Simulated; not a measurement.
# Cu4Te6Hf2Ni, a composed functional: a self-consistent calculation at fixed positions

Program: an electronic-structure code (development build), plane waves with its own PAW datasets. The cell is a crystal's, with a point defect. It was generated, and needn't be a real material.

## Input

Lengths are in Å, energies in eV and positions fractional. Keys for the starting density, mixing and convergence are left out.

```yaml
crystal:
  lattice:
    - [-0.046705, 4.24391, 0.115409]
    - [10.332788, -2.238245, -0.297134]
    - [1.088435, -0.214185, -7.320811]
  atoms:
    - { symbol: Cu, position: [0.90161, 0.882818, 0.162211] }
    - { symbol: Cu, position: [0.023838, 0.102956, 0.833098] }
    - { symbol: Te, position: [0.404411, 0.871484, 0.358065] }
    - { symbol: Te, position: [0.586465, 0.161151, 0.660359] }
    - { symbol: Te, position: [0.321585, 0.519242, 0.755161] }
    - { symbol: Te, position: [0.778433, 0.504753, 0.254255] }
    - { symbol: Cu, position: [0.272089, 0.595364, 0.427426] }
    - { symbol: Cu, position: [0.713091, 0.425779, 0.578895] }
    - { symbol: Te, position: [0.903177, 0.811405, 0.816333] }
    - { symbol: Te, position: [0.133791, 0.182687, 0.176434] }
    - { symbol: Hf, position: [0.413809, 0.716411, 0.016541] }
    - { symbol: Hf, position: [0.662259, 0.277355, 0.993681] }
    - { symbol: Ni, position: [0.146399, 0.99026, 0.428842] }
kpoints:
  mp_grid: { grid: [4, 2, 3], shift: [0.0, 0.0, 0.5] }
magnetization:
  spin_polarized: false
scf:
  occupations: { method: methfessel_paxton, width: 0.0154 }
  lower_state_search: "off"
hamiltonian:
  pseudopotentials: { kind: paw }
  xc: { exchange: r2scan, correlation: pbe }
basis:
  ecutwfc: 500
```

## Result

- Free energy: -105795.6720 eV per cell, -8138.1286 eV per atom (its zero depends on the PAW datasets)
- Energy extrapolated to zero smearing: -105795.6720 eV per cell
- Valence electrons: 242
- k-points at the start of the run: 14
- Spin: not polarised

Electrons near each atom are the smooth valence density's integral over a sphere (radii in Å: Cu 1.40, Te 1.40, Hf 1.40, Ni 1.38). The spheres may overlap, only waves up to 11 Å⁻¹ are summed, and the values aren't ionic charges.

| Atom | Electrons |
|---|---|
| Cu 1 | 18.60 |
| Cu 2 | 18.57 |
| Te 3 | 14.64 |
| Te 4 | 14.26 |
| Te 5 | 14.19 |
| Te 6 | 14.22 |
| Cu 7 | 18.57 |
| Cu 8 | 18.54 |
| Te 9 | 14.30 |
| Te 10 | 14.39 |
| Hf 11 | 23.87 |
| Hf 12 | 23.88 |
| Ni 13 | 18.15 |

Long-wave Fourier components of the smooth valence density, as its integral over the cell times exp(-iG·r), in electrons:

| h k l | d, Å | Re | Im |
|---|---|---|---|
| 0 1 0 | 10.161 | 4.91 | 4.88 |
| 0 0 1 | 7.285 | 14.1 | -6.76 |
| 0 1 1 | 6.461 | 36.6 | -11.1 |
| 0 1 -1 | 5.497 | -12.6 | 5.61 |
| 0 2 0 | 5.081 | -0.60 | -4.45 |
| 0 2 1 | 4.544 | -48.7 | -9.17 |
| 1 -1 0 | 4.160 | 7.16 | -8.65 |
| 1 0 0 | 4.138 | -0.90 | -0.23 |
| 0 2 -1 | 3.871 | -83.2 | 3.09 |
| 1 -1 -1 | 3.758 | 21.8 | 20.5 |
| 0 0 2 | 3.643 | 7.93 | 9.47 |
| 0 1 2 | 3.630 | -35.2 | 15.9 |
| 1 0 -1 | 3.627 | 15.3 | 27.1 |
| 1 -2 0 | 3.615 | 73.6 | -17.1 |

This state isn't known to be the ground state.
